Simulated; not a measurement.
# H2Ba2, PBEsol with spin-orbit coupling: a self-consistent calculation at fixed positions

Program: an electronic-structure code (development build), plane waves with its own PAW datasets. The cell is a known structure type with other elements put in, at an estimated volume, with no exact symmetry. It was generated, and needn't be a real material.

## Input

Lengths are in Å, energies in eV and positions fractional. Keys for the starting density, mixing and convergence are left out.

```yaml
crystal:
  lattice:
    - [4.84888076, -0.00249064, 0.02682837]
    - [2.42740521, -5.73301905, 0.07038015]
    - [-0.02177842, 0.03884725, -3.85083984]
  atoms:
    - { symbol: H, position: [0.490728, 0.930971, 0.248437] }
    - { symbol: H, position: [0.469403, 0.074124, 0.754629] }
    - { symbol: Ba, position: [0.834488, 0.351866, 0.216789] }
    - { symbol: Ba, position: [0.126761, 0.738636, 0.761191] }
kpoints:
  mp_grid: { grid: [4, 3, 5], shift: [0.5, 0.0, 0.5] }
magnetization:
  noncollinear: true
  spin_orbit: true
scf:
  occupations: { method: fermi_dirac }
hamiltonian:
  pseudopotentials: { kind: paw_fr }
  xc: pbesol
basis:
  ecutwfc: 420
```

## Result

- Free energy: -11764.4971 eV per cell, -2941.1243 eV per atom (its zero depends on the PAW datasets)
- Energy extrapolated to zero smearing: -11764.4403 eV per cell
- Valence electrons: 22
- k-points at the start of the run: 30
- Spin: spinor wavefunctions, with every site's spin moment under 0.01 μB

Electrons near each atom are the smooth valence density's integral over a sphere (radii in Å: H 0.66, Ba 1.40). The spheres may overlap, only waves up to 11 Å⁻¹ are summed, and the values aren't ionic charges.

| Atom | Electrons |
|---|---|
| H 1 | 0.50 |
| H 2 | 0.50 |
| Ba 3 | 7.38 |
| Ba 4 | 7.39 |

Long-wave Fourier components of the smooth valence density, as its integral over the cell times exp(-iG·r), in electrons:

| h k l | d, Å | Re | Im |
|---|---|---|---|
| 0 1 0 | 5.731 | -3.02 | 1.37 |
| 1 1 0 | 4.467 | 4.43 | -1.18 |
| 1 0 0 | 4.464 | 5.16 | 0.59 |
| 0 0 1 | 3.850 | 1.37 | 0.09 |
| 0 1 -1 | 3.226 | 5.60 | -2.34 |
| 0 1 1 | 3.167 | -6.31 | 1.55 |
| 1 2 0 | 3.002 | -6.90 | 2.81 |
| 1 -1 0 | 3.000 | -7.21 | -2.75 |
| 1 1 -1 | 2.943 | 6.21 | -1.28 |
| 1 0 -1 | 2.919 | -4.53 | -0.28 |
| 1 0 1 | 2.912 | 5.43 | 1.07 |
| 1 1 1 | 2.891 | -5.29 | 0.38 |
| 0 2 0 | 2.865 | -3.30 | 2.56 |
| 2 1 0 | 2.424 | 5.25 | 0.06 |

This state isn't known to be the ground state.
